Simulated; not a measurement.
# SbNi2Li3O6, r2SCAN +U: a self-consistent calculation at fixed positions

Program: an electronic-structure code (development build), plane waves with its own PAW datasets. The cell is a slab in vacuum. It was generated, and needn't be a real material. It carries a charge of +2 e.

## Input

Lengths are in Å, energies in eV and positions fractional. Keys for the starting density, mixing and convergence are left out.

```yaml
crystal:
  lattice:
    - [5.034242, 0.0, 0.0]
    - [0.869089, 5.106961, 0.0]
    - [0.0, 0.0, 14.896405]
  atoms:
    - { symbol: Sb, position: [0.286826, 0.189289, 0.205386] }
    - { symbol: Ni, position: [0.354748, 0.018074, 0.013478] }
    - { symbol: Ni, position: [0.832147, 0.076053, 0.112887] }
    - { symbol: Li, position: [0.054063, 0.710351, 0.248099] }
    - { symbol: Li, position: [0.574137, 0.62963, 0.164383] }
    - { symbol: Li, position: [0.116398, 0.57106, 0.065277] }
    - { symbol: O, position: [0.21145, 0.910552, 0.140847] }
    - { symbol: O, position: [0.442726, 0.468129, 0.279901] }
    - { symbol: O, position: [0.734427, 0.789779, 0.041233] }
    - { symbol: O, position: [0.974296, 0.383908, 0.177364] }
    - { symbol: O, position: [0.425093, 0.289871, 0.089716] }
    - { symbol: O, position: [0.682753, 0.947465, 0.224738] }
kpoints:
  mp_grid: { grid: [4, 4, 1], shift: [0.0, 0.5, 0.0] }
magnetization:
  spin_polarized: false
scf:
  occupations: { method: fermi_dirac }
  lower_state_search: "off"
hamiltonian:
  pseudopotentials: { kind: paw }
  xc: r2scan
  hubbard:
    projectors: all-electron-ortho-atomic
    sites: [{ species: Ni, l: d, u_eff: 5.14 }]
total_charge: 2
basis:
  ecutwfc: 500
```

## Result

- Free energy: -22199.4299 eV per cell, -1849.9525 eV per atom (its zero depends on the PAW datasets)
- Energy extrapolated to zero smearing: -22199.3192 eV per cell
- Valence electrons: 94
- k-points at the start of the run: 8
- Spin: not polarised

Electrons near each atom are the smooth valence density's integral over a sphere (radii in Å: Sb 1.40, Ni 1.38, Li 1.40, O 0.95). The spheres may overlap, only waves up to 11 Å⁻¹ are summed, and the values aren't ionic charges.

| Atom | Electrons |
|---|---|
| Sb 1 | 14.17 |
| Ni 2 | 17.12 |
| Ni 3 | 17.67 |
| Li 4 | 2.88 |
| Li 5 | 3.17 |
| Li 6 | 3.01 |
| O 7 | 5.82 |
| O 8 | 5.38 |
| O 9 | 5.46 |
| O 10 | 5.83 |
| O 11 | 5.74 |
| O 12 | 5.49 |

Eigenvalues of the Hubbard occupation matrices (for one spin):

- Ni 2 3d: 0.23 0.98 1.00 1.00 1.00
- Ni 3 3d: 0.44 0.73 1.00 1.00 1.00

Long-wave Fourier components of the smooth valence density, as the integral over the cell of the density times exp(-iG·r), in electrons:

| h k l | d, Å | Re | Im |
|---|---|---|---|
| 0 0 1 | 14.896 | 55.4 | -59.1 |
| 0 0 2 | 7.448 | -2.17 | -49.2 |
| 0 1 0 | 5.107 | 30.1 | -15.2 |
| 0 0 3 | 4.965 | -10.7 | -11.4 |
| 1 0 0 | 4.963 | -8.82 | -9.23 |
| 0 1 1 | 4.831 | 14.7 | -18.1 |
| 0 1 -1 | 4.831 | 40.5 | 4.06 |
| 1 0 1 | 4.708 | -8.09 | -3.02 |
| 1 0 -1 | 4.708 | -1.22 | -5.77 |
| 0 1 2 | 4.212 | 4.13 | -12.8 |
| 0 1 -2 | 4.212 | 27.1 | 26.2 |
| 1 0 2 | 4.130 | -1.99 | -6.43 |
| 1 0 -2 | 4.130 | -8.45 | 5.52 |
| 1 1 0 | 3.901 | -13.1 | 2.70 |

This state isn't known to be the ground state. Spin polarisation was switched off, and a magnetic state may lie much lower.
